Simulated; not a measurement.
# F6FeSn, r2SCAN +U: a self-consistent calculation at fixed positions

Program: an electronic-structure code (development build), plane waves with its own PAW datasets. The cell matches entry 1537432 of the Crystallography Open Database, at 0.979 times its volume per atom.

## Input

Lengths are in Å, energies in eV and positions fractional. Keys for the starting density, mixing and convergence are left out.

```yaml
crystal:
  lattice:
    - [2.61660959, 1.51070228, 4.65495343]
    - [-2.61660959, 1.51070228, 4.65495343]
    - [0.0, -3.02140456, 4.65495343]
  atoms:
    - { symbol: F, position: [0.421, 0.809, 0.019] }
    - { symbol: F, position: [0.019, 0.421, 0.809] }
    - { symbol: F, position: [0.809, 0.019, 0.421] }
    - { symbol: F, position: [0.579, 0.191, 0.981] }
    - { symbol: F, position: [0.981, 0.579, 0.191] }
    - { symbol: F, position: [0.191, 0.981, 0.579] }
    - { symbol: Fe, position: [0.5, 0.5, 0.5] }
    - { symbol: Sn, position: [0.0, 0.0, 0.0] }
kpoints:
  mp_grid: { grid: [4, 4, 4], shift: [0.5, 0.5, 0.5] }
magnetization:
  spin_polarized: true
scf:
  occupations: { method: fermi_dirac, width: 0.0115 }
hamiltonian:
  pseudopotentials: { kind: paw }
  xc: r2scan
  hubbard:
    projectors: all-electron-ortho-atomic
    sites: [{ species: Fe, l: d, u_eff: 1.6 }]
basis:
  ecutwfc: 500
```

## Result

- Free energy: -15384.3749 eV per cell, -1923.0469 eV per atom (its zero depends on the PAW datasets)
- Energy extrapolated to zero smearing: -15384.3749 eV per cell
- Valence electrons: 72
- k-points at the start of the run: 32 (the crystal's symmetry wasn't imposed)
- Spin: collinear
- Total spin moment of the cell: about 4.0 μB

Electrons near each atom are the smooth valence density's integral over a sphere (radii in Å: F 0.96, Fe 1.40, Sn 1.40). The spheres may overlap, only waves up to 11 Å⁻¹ are summed, and the values aren't ionic charges. The spin moments are the program's own, from other spheres that don't overlap.

| Atom | Electrons | Spin moment, μB |
|---|---|---|
| F 1 | 6.73 | 0.01 |
| F 2 | 6.73 | 0.01 |
| F 3 | 6.72 | 0.01 |
| F 4 | 6.73 | 0.01 |
| F 5 | 6.73 | 0.01 |
| F 6 | 6.72 | 0.01 |
| Fe 7 | 14.39 | 3.70 |
| Sn 8 | 12.71 | 0.00 |

Eigenvalues of the Hubbard occupation matrices (spin up; spin down):

- Fe 7 3d: 1.00 1.00 1.00 1.00 1.00; 0.01 0.01 0.05 0.05 1.00

Long-wave Fourier components of the smooth valence density, as its integral over the cell times exp(-iG·r), in electrons:

| h k l | d, Å | Re | Im |
|---|---|---|---|
| 1 1 1 | 4.655 | -2.55 | 0.00 |
| 0 0 1 | 4.311 | 3.07 | 0.00 |
| 0 1 0 | 4.311 | 3.13 | 0.00 |
| 1 0 0 | 4.311 | 3.11 | 0.00 |
| 1 1 0 | 3.801 | 17.7 | 0.00 |
| 0 1 1 | 3.801 | 17.6 | 0.00 |
| 1 0 1 | 3.801 | 17.6 | 0.00 |
| 1 1 2 | 2.766 | 21.7 | 0.00 |
| 1 2 1 | 2.766 | 21.7 | 0.00 |
| 2 1 1 | 2.766 | 21.7 | 0.00 |
| 0 1 -1 | 2.617 | 4.18 | 0.00 |
| 1 0 -1 | 2.617 | 4.18 | 0.00 |
| 1 -1 0 | 2.617 | 4.08 | 0.00 |
| 2 2 1 | 2.378 | -7.80 | 0.00 |

This state isn't known to be the ground state.
